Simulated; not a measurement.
# ThIn3, HSE06: a self-consistent calculation at fixed positions

Program: an electronic-structure code (development build), plane waves with its own PAW datasets. The cell matches entry 1539567 of the Crystallography Open Database, at 1.026 times its volume per atom.

## Input

Lengths are in Å, energies in eV and positions fractional. Keys for the starting density, mixing and convergence are left out.

```yaml
crystal:
  lattice:
    - [5.00289517, 0.0, 0.0]
    - [0.0, 5.00289517, 0.0]
    - [0.0, 0.0, 5.00289517]
  atoms:
    - { symbol: Th, position: [0.0, 0.0, 0.0] }
    - { symbol: In, position: [0.0, 0.5, 0.5] }
    - { symbol: In, position: [0.5, 0.0, 0.5] }
    - { symbol: In, position: [0.5, 0.5, 0.0] }
kpoints:
  mp_grid: { grid: [2, 2, 2], shift: [0, 0, 0] }
magnetization:
  spin_polarized: false
scf:
  occupations: { method: fermi_dirac }
hamiltonian:
  pseudopotentials: { kind: paw }
  xc: hse06
basis:
  ecutwfc: 420
```

## Result

The hybrid ran on the mesh above. Its free energy and density were then corrected to a 4×4×4 mesh, by adding the change that a PBE run showed between the two meshes.

- Free energy: -30042.2646 eV per cell, -7510.5661 eV per atom (its zero depends on the PAW datasets)
- Valence electrons: 51
- k-points at the start of the run: 4
- Spin: not polarised

Electrons near each atom are the smooth valence density's integral over a sphere (radii in Å: Th 1.40, In 1.40). The spheres may overlap, only waves up to 11 Å⁻¹ are summed, and the values aren't ionic charges.

| Atom | Electrons |
|---|---|
| Th 1 | 8.33 |
| In 2 | 11.35 |
| In 3 | 11.35 |
| In 4 | 11.35 |

Long-wave Fourier components of the smooth valence density, as its integral over the cell times exp(-iG·r), in electrons:

| h k l | d, Å | Re | Im |
|---|---|---|---|
| 0 0 1 | 5.003 | -2.85 | 0.00 |
| 0 1 0 | 5.003 | -2.85 | 0.00 |
| 1 0 0 | 5.003 | -2.85 | 0.00 |
| 0 1 1 | 3.538 | -3.76 | 0.00 |
| 0 1 -1 | 3.538 | -3.76 | 0.00 |
| 1 0 1 | 3.538 | -3.76 | 0.00 |
| 1 0 -1 | 3.538 | -3.76 | 0.00 |
| 1 1 0 | 3.538 | -3.76 | 0.00 |
| 1 -1 0 | 3.538 | -3.76 | 0.00 |
| 1 1 1 | 2.888 | 25.2 | 0.00 |
| 1 1 -1 | 2.888 | 25.2 | 0.00 |
| 1 -1 1 | 2.888 | 25.2 | 0.00 |
| 1 -1 -1 | 2.888 | 25.2 | 0.00 |
| 0 0 2 | 2.501 | 21.2 | 0.00 |

This state isn't known to be the ground state.
